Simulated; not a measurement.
# Nd2SeO6, r2SCAN: a self-consistent calculation at fixed positions

Program: an electronic-structure code (development build), plane waves with its own PAW datasets. The cell is a known structure type with other elements put in, at an estimated volume. It was generated, and needn't be a real material.

## Input

Lengths are in Å, energies in eV and positions fractional. Keys for the starting density, mixing and convergence are left out.

```yaml
crystal:
  lattice:
    - [0.0, 4.282882, 0.0]
    - [4.178024, 0.0, 0.0]
    - [2.089012, 2.141441, -6.768631]
  atoms:
    - { symbol: Nd, position: [0.66854, 0.16854, 0.66292] }
    - { symbol: Nd, position: [0.33146, 0.83146, 0.33708] }
    - { symbol: Se, position: [0.0, 0.5, 0.0] }
    - { symbol: O, position: [0.269, 0.3791, 0.8868] }
    - { symbol: O, position: [0.8442, 0.7341, 0.8868] }
    - { symbol: O, position: [0.731, 0.2659, 0.1132] }
    - { symbol: O, position: [0.1558, 0.6209, 0.1132] }
    - { symbol: O, position: [0.2421, 0.2421, 0.5158] }
    - { symbol: O, position: [0.7579, 0.7579, 0.4842] }
kpoints:
  mp_grid: { grid: [5, 5, 3], shift: [0.5, 0.0, 0.5] }
magnetization:
  spin_polarized: false
scf:
  occupations: { method: cold, width: 0.0308 }
hamiltonian:
  pseudopotentials: { kind: paw }
  xc: r2scan
basis:
  ecutwfc: 500
```

## Result

- Free energy: -23570.8853 eV per cell, -2618.9873 eV per atom (its zero depends on the PAW datasets)
- Energy extrapolated to zero smearing: -23570.8850 eV per cell
- Valence electrons: 80
- k-points at the start of the run: 38
- Spin: not polarised

Electrons near each atom are the smooth valence density's integral over a sphere (radii in Å: Nd 1.40, Se 1.40, O 0.95). The spheres may overlap, only waves up to 11 Å⁻¹ are summed, and the values aren't ionic charges.

| Atom | Electrons |
|---|---|
| Nd 1 | 11.50 |
| Nd 2 | 11.50 |
| Se 3 | 23.60 |
| O 4 | 6.40 |
| O 5 | 6.40 |
| O 6 | 6.40 |
| O 7 | 6.40 |
| O 8 | 5.70 |
| O 9 | 5.70 |

Long-wave Fourier components of the smooth valence density, as its integral over the cell times exp(-iG·r), in electrons:

| h k l | d, Å | Re | Im |
|---|---|---|---|
| 0 0 1 | 6.769 | 8.06 | 0.00 |
| 1 0 0 | 4.083 | 8.74 | 0.00 |
| 1 0 1 | 4.083 | 8.74 | 0.00 |
| 0 1 0 | 3.992 | -11.7 | 0.00 |
| 0 1 1 | 3.992 | -11.7 | 0.00 |
| 0 0 2 | 3.384 | 16.9 | 0.01 |
| 1 0 2 | 3.106 | 25.1 | 0.00 |
| 1 0 -1 | 3.106 | 25.1 | 0.00 |
| 0 1 2 | 3.066 | -29.4 | 0.00 |
| 0 1 -1 | 3.066 | -29.4 | 0.00 |
| 1 1 1 | 2.991 | -16.2 | 0.00 |
| 1 -1 0 | 2.991 | -16.2 | 0.00 |
| 1 1 0 | 2.736 | -13.7 | 9.99 |
| 1 1 2 | 2.736 | -13.7 | -9.99 |

This state isn't known to be the ground state.
